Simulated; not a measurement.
# S3BNd, PBE: a self-consistent calculation at fixed positions

Program: an electronic-structure code (development build), plane waves with its own PAW datasets. The cell is a known structure type with other elements put in, at an estimated volume. It was generated, and needn't be a real material.

## Input

Lengths are in Å, energies in eV and positions fractional. Keys for the starting density, mixing and convergence are left out.

```yaml
crystal:
  lattice:
    - [4.23133, 0.0, 0.0]
    - [0.0, 4.23133, 0.0]
    - [0.0, 0.0, 5.354133]
  atoms:
    - { symbol: S, position: [0.5, 0.5, 0.1059] }
    - { symbol: B, position: [0.5, 0.5, 0.662] }
    - { symbol: S, position: [0.0, 0.5, 0.5] }
    - { symbol: S, position: [0.5, 0.0, 0.5] }
    - { symbol: Nd, position: [0.0, 0.0, 0.0] }
kpoints:
  mp_grid: { grid: [4, 4, 4], shift: [0.0, 0.0, 0.5] }
magnetization:
  spin_polarized: false
scf:
  occupations: { method: fermi_dirac }
  lower_state_search: "off"
hamiltonian:
  pseudopotentials: { kind: paw }
  xc: pbe
basis:
  ecutwfc: 420
```

## Result

- Free energy: -10192.9188 eV per cell, -2038.5838 eV per atom (its zero depends on the PAW datasets)
- Energy extrapolated to zero smearing: -10192.5620 eV per cell
- Valence electrons: 35
- k-points at the start of the run: 12
- Spin: not polarised

Electrons near each atom are the smooth valence density's integral over a sphere (radii in Å: S 1.32, B 1.15, Nd 1.40). The spheres may overlap, only waves up to 11 Å⁻¹ are summed, and the values aren't ionic charges.

| Atom | Electrons |
|---|---|
| S 1 | 5.25 |
| B 2 | 2.32 |
| S 3 | 5.20 |
| S 4 | 5.20 |
| Nd 5 | 11.38 |

Long-wave Fourier components of the smooth valence density, as its integral over the cell times exp(-iG·r), in electrons:

| h k l | d, Å | Re | Im |
|---|---|---|---|
| 0 0 1 | 5.354 | 3.71 | -0.96 |
| 0 1 0 | 4.231 | 3.25 | 0.00 |
| 1 0 0 | 4.231 | 3.25 | 0.00 |
| 0 1 1 | 3.320 | 5.56 | 0.62 |
| 0 1 -1 | 3.320 | 5.56 | -0.62 |
| 1 0 1 | 3.320 | 5.56 | 0.62 |
| 1 0 -1 | 3.320 | 5.56 | -0.62 |
| 1 1 0 | 2.992 | 5.11 | 0.00 |
| 1 -1 0 | 2.992 | 5.11 | 0.00 |
| 0 0 2 | 2.677 | 9.93 | -3.02 |
| 1 1 1 | 2.612 | 10.4 | -0.42 |
| 1 1 -1 | 2.612 | 10.4 | 0.42 |
| 1 -1 1 | 2.612 | 10.4 | -0.42 |
| 1 -1 -1 | 2.612 | 10.4 | 0.42 |

This state isn't known to be the ground state.
